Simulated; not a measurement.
# EuCuGa3, PBE: a self-consistent calculation at fixed positions

Program: an electronic-structure code (development build), plane waves with its own PAW datasets. The cell matches entry 4344616 of the Crystallography Open Database, at 0.982 times its volume per atom.

## Input

Lengths are in Å, energies in eV and positions fractional. Keys for the starting density, mixing and convergence are left out.

```yaml
crystal:
  lattice:
    - [0.0, 4.233567, 0.0]
    - [4.233567, 0.0, 0.0]
    - [2.116784, 2.116784, -5.313107]
  atoms:
    - { symbol: Eu, position: [0.1352, 0.1352, 0.7296] }
    - { symbol: Cu, position: [0.52181, 0.52181, 0.95638] }
    - { symbol: Ga, position: [0.884, 0.384, 0.232] }
    - { symbol: Ga, position: [0.384, 0.884, 0.232] }
    - { symbol: Ga, position: [0.75099, 0.75099, 0.49802] }
kpoints:
  mp_grid: { grid: [5, 5, 4], shift: [0.5, 0.5, 0.5] }
magnetization:
  spin_polarized: false
scf:
  occupations: { method: fermi_dirac }
  lower_state_search: "off"
hamiltonian:
  pseudopotentials: { kind: paw }
  xc: pbe
basis:
  ecutwfc: 420
```

## Result

- Free energy: -26736.3543 eV per cell, -5347.2709 eV per atom (its zero depends on the PAW datasets)
- Energy extrapolated to zero smearing: -26735.9085 eV per cell
- Valence electrons: 75
- k-points at the start of the run: 30
- Spin: not polarised

Electrons near each atom are the smooth valence density's integral over a sphere (radii in Å: Eu 1.40, Cu 1.40, Ga 1.40). The spheres may overlap, only waves up to 11 Å⁻¹ are summed, and the values aren't ionic charges.

| Atom | Electrons |
|---|---|
| Eu 1 | 14.69 |
| Cu 2 | 18.70 |
| Ga 3 | 12.14 |
| Ga 4 | 12.14 |
| Ga 5 | 12.34 |

Long-wave Fourier components of the smooth valence density, as its integral over the cell times exp(-iG·r), in electrons:

| h k l | d, Å | Re | Im |
|---|---|---|---|
| 0 0 1 | 5.313 | 6.12 | -4.39 |
| 0 1 0 | 3.933 | -8.16 | 3.72 |
| 0 1 1 | 3.933 | -8.16 | -3.72 |
| 1 0 0 | 3.933 | -8.16 | 3.72 |
| 1 0 1 | 3.933 | -8.16 | -3.72 |
| 1 1 1 | 2.994 | 15.0 | 0.00 |
| 1 -1 0 | 2.994 | 15.0 | 0.00 |
| 0 1 2 | 2.717 | -20.1 | 7.92 |
| 0 1 -1 | 2.717 | -20.1 | -7.92 |
| 1 0 2 | 2.717 | -20.1 | 7.92 |
| 1 0 -1 | 2.717 | -20.1 | -7.92 |
| 0 0 2 | 2.657 | -4.53 | 1.41 |
| 1 1 0 | 2.608 | 1.72 | -28.5 |
| 1 -1 1 | 2.608 | 1.72 | 28.5 |

This state isn't known to be the ground state.
